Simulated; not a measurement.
# K2O9Nb5, PBE +U: a self-consistent calculation at fixed positions

Program: an electronic-structure code (development build), plane waves with its own PAW datasets. The cell is a known structure type with other elements put in, at an estimated volume. It was generated, and needn't be a real material.

## Input

Lengths are in Å, energies in eV and positions fractional. Keys for the starting density, mixing and convergence are left out.

```yaml
crystal:
  lattice:
    - [4.164586, 0.0, 0.0]
    - [0.0, 4.164586, 0.0]
    - [0.0, 0.0, 12.207199]
  atoms:
    - { symbol: K, position: [0.0, 0.0, 0.1681] }
    - { symbol: K, position: [0.0, 0.0, 0.8319] }
    - { symbol: O, position: [0.5, 0.5, 0.1622] }
    - { symbol: O, position: [0.5, 0.5, 0.8378] }
    - { symbol: O, position: [0.0, 0.0, 0.5] }
    - { symbol: Nb, position: [0.0, 0.5, 0.5], spin: 1.0 }
    - { symbol: Nb, position: [0.5, 0.0, 0.5], spin: 1.0 }
    - { symbol: O, position: [0.5, 0.0, 0.0] }
    - { symbol: O, position: [0.0, 0.5, 0.0] }
    - { symbol: Nb, position: [0.5, 0.5, 0.0], spin: 1.0 }
    - { symbol: O, position: [0.5, 0.0, 0.3353] }
    - { symbol: O, position: [0.0, 0.5, 0.3353] }
    - { symbol: O, position: [0.5, 0.0, 0.6647] }
    - { symbol: O, position: [0.0, 0.5, 0.6647] }
    - { symbol: Nb, position: [0.5, 0.5, 0.3375], spin: 1.0 }
    - { symbol: Nb, position: [0.5, 0.5, 0.6625], spin: 1.0 }
kpoints:
  mp_grid: { grid: [4, 4, 2], shift: [0.5, 0.5, 0.0] }
magnetization:
  spin_polarized: true
scf:
  occupations: { method: fermi_dirac }
hamiltonian:
  pseudopotentials: { kind: paw }
  xc: pbe
  hubbard:
    sites: [{ species: Nb, l: d, u_eff: 0.84 }]
    projectors: all-electron-ortho-atomic
basis:
  ecutwfc: 420
```

## Result

- Free energy: -30953.8133 eV per cell, -1934.6133 eV per atom (its zero depends on the PAW datasets)
- Energy extrapolated to zero smearing: -30953.7584 eV per cell
- Valence electrons: 137
- k-points at the start of the run: 6
- Spin: collinear, with every site's spin moment under 0.01 μB

Electrons near each atom are the smooth valence density's integral over a sphere (radii in Å: K 1.40, O 0.95, Nb 1.40). The spheres may overlap, only waves up to 11 Å⁻¹ are summed, and the values aren't ionic charges.

| Atom | Electrons |
|---|---|
| K 1 | 7.87 |
| K 2 | 7.87 |
| O 3 | 5.68 |
| O 4 | 5.68 |
| O 5 | 5.84 |
| Nb 6 | 12.00 |
| Nb 7 | 12.00 |
| O 8 | 5.67 |
| O 9 | 5.67 |
| Nb 10 | 11.60 |
| O 11 | 5.78 |
| O 12 | 5.78 |
| O 13 | 5.78 |
| O 14 | 5.78 |
| Nb 15 | 11.60 |
| Nb 16 | 11.60 |

Long-wave Fourier components of the smooth valence density, as its integral over the cell times exp(-iG·r), in electrons:

| h k l | d, Å | Re | Im |
|---|---|---|---|
| 0 0 1 | 12.207 | -16.8 | 0.00 |
| 0 0 2 | 6.104 | 16.0 | 0.00 |
| 0 1 0 | 4.165 | -19.2 | 0.00 |
| 1 0 0 | 4.165 | -19.2 | 0.00 |
| 0 0 3 | 4.069 | 10.7 | 0.00 |
| 0 1 1 | 3.942 | -3.49 | 0.00 |
| 0 1 -1 | 3.942 | -3.49 | 0.00 |
| 1 0 1 | 3.942 | -3.49 | 0.00 |
| 1 0 -1 | 3.942 | -3.49 | 0.00 |
| 0 1 2 | 3.440 | 2.40 | 0.00 |
| 0 1 -2 | 3.440 | 2.40 | 0.00 |
| 1 0 2 | 3.440 | 2.40 | 0.00 |
| 1 0 -2 | 3.440 | 2.40 | 0.00 |
| 0 0 4 | 3.052 | 6.26 | 0.00 |

This state isn't known to be the ground state.
